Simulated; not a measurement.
# Sn2Tl4As4S12, a composed functional: a self-consistent calculation at fixed positions

Program: an electronic-structure code (development build), plane waves with its own PAW datasets. The cell is a slab in vacuum. It was generated, and needn't be a real material.

## Input

Lengths are in Å, energies in eV and positions fractional. Keys for the starting density, mixing and convergence are left out.

```yaml
crystal:
  lattice:
    - [6.581742, 0.0, 0.0]
    - [-3.286318, -5.675054, 0.0]
    - [0.0, 0.0, 30.00528396]
  atoms:
    - { symbol: Sn, position: [0.956453, 0.985106, 0.34421368] }
    - { symbol: Sn, position: [0.012698, 0.017576, 0.57778794] }
    - { symbol: Tl, position: [0.6445, 0.288119, 0.42172905] }
    - { symbol: Tl, position: [0.696737, 0.362172, 0.64886841] }
    - { symbol: Tl, position: [0.345179, 0.727205, 0.47522076] }
    - { symbol: Tl, position: [0.336814, 0.649769, 0.71671656] }
    - { symbol: As, position: [0.691622, 0.368432, 0.32223407] }
    - { symbol: As, position: [0.602548, 0.295121, 0.5495493] }
    - { symbol: As, position: [0.340031, 0.653955, 0.34729113] }
    - { symbol: As, position: [0.363585, 0.675673, 0.58951758] }
    - { symbol: S, position: [0.853755, 0.638991, 0.28811705] }
    - { symbol: S, position: [0.904876, 0.7154, 0.519271] }
    - { symbol: S, position: [0.802487, 0.093099, 0.28631976] }
    - { symbol: S, position: [0.722525, 0.08702, 0.52250332] }
    - { symbol: S, position: [0.355768, 0.221425, 0.28328344] }
    - { symbol: S, position: [0.311191, 0.201923, 0.51531853] }
    - { symbol: S, position: [0.122806, 0.320748, 0.40002769] }
    - { symbol: S, position: [0.113945, 0.35802, 0.62808319] }
    - { symbol: S, position: [0.237382, 0.914107, 0.38685427] }
    - { symbol: S, position: [0.162733, 0.853317, 0.62330909] }
    - { symbol: S, position: [0.6564, 0.76281, 0.39236252] }
    - { symbol: S, position: [0.70105, 0.836776, 0.62965385] }
kpoints:
  mp_grid: { grid: [3, 3, 1], shift: [0.0, 0.5, 0.0] }
magnetization:
  spin_polarized: false
scf:
  occupations: { method: cold, width: 0.0149 }
  lower_state_search: "off"
hamiltonian:
  pseudopotentials: { kind: paw }
  xc:
    exchange: { pbe: { weight: 1.0, kappa: 1.088, mu: 0.2624 } }
    correlation: lyp
efield:
  axis: 3
  dipole_correction: true
basis:
  ecutwfc: 420
```

## Result

- Free energy: -88652.1783 eV per cell, -4029.6445 eV per atom (its zero depends on the PAW datasets)
- Energy extrapolated to zero smearing: -88652.1774 eV per cell
- Valence electrons: 212
- k-points at the start of the run: 5
- Spin: not polarised

Electrons near each atom are the smooth valence density's integral over a sphere (radii in Å: Sn 1.40, Tl 1.40, As 1.40, S 1.32). The spheres may overlap, only waves up to 11 Å⁻¹ are summed, and the values aren't ionic charges.

| Atom | Electrons |
|---|---|
| Sn 1 | 12.52 |
| Sn 2 | 12.58 |
| Tl 3 | 11.23 |
| Tl 4 | 11.20 |
| Tl 5 | 11.20 |
| Tl 6 | 11.10 |
| As 7 | 14.73 |
| As 8 | 14.67 |
| As 9 | 13.84 |
| As 10 | 14.10 |
| S 11 | 5.84 |
| S 12 | 5.27 |
| S 13 | 5.31 |
| S 14 | 5.55 |
| S 15 | 5.21 |
| S 16 | 5.64 |
| S 17 | 5.30 |
| S 18 | 5.47 |
| S 19 | 5.37 |
| S 20 | 5.50 |
| S 21 | 5.52 |
| S 22 | 5.48 |

Long-wave Fourier components of the smooth valence density, as its integral over the cell times exp(-iG·r), in electrons:

| h k l | d, Å | Re | Im |
|---|---|---|---|
| 0 0 1 | 30.005 | -145 | -16.9 |
| 0 0 2 | 15.003 | 15.2 | 4.97 |
| 0 0 3 | 10.002 | 53.1 | 27.3 |
| 0 0 4 | 7.501 | -34.8 | -45.8 |
| 0 0 5 | 6.001 | -1.71 | 32.4 |
| 1 0 0 | 5.696 | -20.7 | 2.78 |
| 1 -1 0 | 5.692 | -11.2 | 1.50 |
| 0 1 0 | 5.675 | -8.81 | 1.67 |
| 1 0 1 | 5.596 | 29.5 | -5.09 |
| 1 0 -1 | 5.596 | 1.43 | 3.44 |
| 1 -1 1 | 5.592 | -2.68 | -4.80 |
| 1 -1 -1 | 5.592 | 19.5 | 7.44 |
| 0 1 1 | 5.576 | -9.18 | -5.23 |
| 0 1 -1 | 5.576 | 11.0 | 6.10 |

This state isn't known to be the ground state.
